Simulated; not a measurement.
# OsCl, a composed functional: a self-consistent calculation at fixed positions

Program: an electronic-structure code (development build), plane waves with its own PAW datasets. The cell is a known structure type with other elements put in, at an estimated volume. It was generated, and needn't be a real material.

## Input

Lengths are in Å, energies in eV and positions fractional. Keys for the starting density, mixing and convergence are left out.

```yaml
crystal:
  lattice:
    - [0.0, 2.734223, 2.734223]
    - [2.734223, 0.0, 2.734223]
    - [2.734223, 2.734223, 0.0]
  atoms:
    - { symbol: Os, position: [0.0, 0.0, 0.0] }
    - { symbol: Cl, position: [0.5, 0.5, 0.5] }
kpoints:
  mp_grid: { grid: [6, 6, 6], shift: [0.0, 0.0, 0.0] }
magnetization:
  spin_polarized: false
scf:
  occupations: { method: fermi_dirac }
  lower_state_search: "off"
hamiltonian:
  pseudopotentials: { kind: paw }
  xc: { exchange: { slater: 0.85, b88: 0.15 }, correlation: pbe }
basis:
  ecutwfc: 420
```

## Result

- Free energy: -12118.2818 eV per cell, -6059.1409 eV per atom (its zero depends on the PAW datasets)
- Energy extrapolated to zero smearing: -12118.1765 eV per cell
- Valence electrons: 23
- k-points at the start of the run: 16
- Spin: not polarised

Electrons near each atom are the smooth valence density's integral over a sphere (radii in Å: Os 1.40, Cl 1.28). The spheres may overlap, only waves up to 11 Å⁻¹ are summed, and the values aren't ionic charges.

| Atom | Electrons |
|---|---|
| Os 1 | 14.29 |
| Cl 2 | 6.09 |

Long-wave Fourier components of the smooth valence density, as its integral over the cell times exp(-iG·r), in electrons:

| h k l | d, Å | Re | Im |
|---|---|---|---|
| 0 0 1 | 3.157 | 5.91 | 0.00 |
| 0 1 0 | 3.157 | 5.91 | 0.00 |
| 1 0 0 | 3.157 | 5.91 | 0.00 |
| 1 1 1 | 3.157 | 5.91 | 0.00 |
| 0 1 1 | 2.734 | 11.0 | 0.00 |
| 1 0 1 | 2.734 | 11.0 | 0.00 |
| 1 1 0 | 2.734 | 11.0 | 0.00 |
| 0 1 -1 | 1.933 | 6.06 | 0.00 |
| 1 0 -1 | 1.933 | 6.06 | 0.00 |
| 1 1 2 | 1.933 | 6.06 | 0.00 |
| 1 2 1 | 1.933 | 6.06 | 0.00 |
| 1 -1 0 | 1.933 | 6.06 | 0.00 |
| 2 1 1 | 1.933 | 6.06 | 0.00 |
| 1 1 -1 | 1.649 | 2.87 | 0.00 |

This state isn't known to be the ground state.
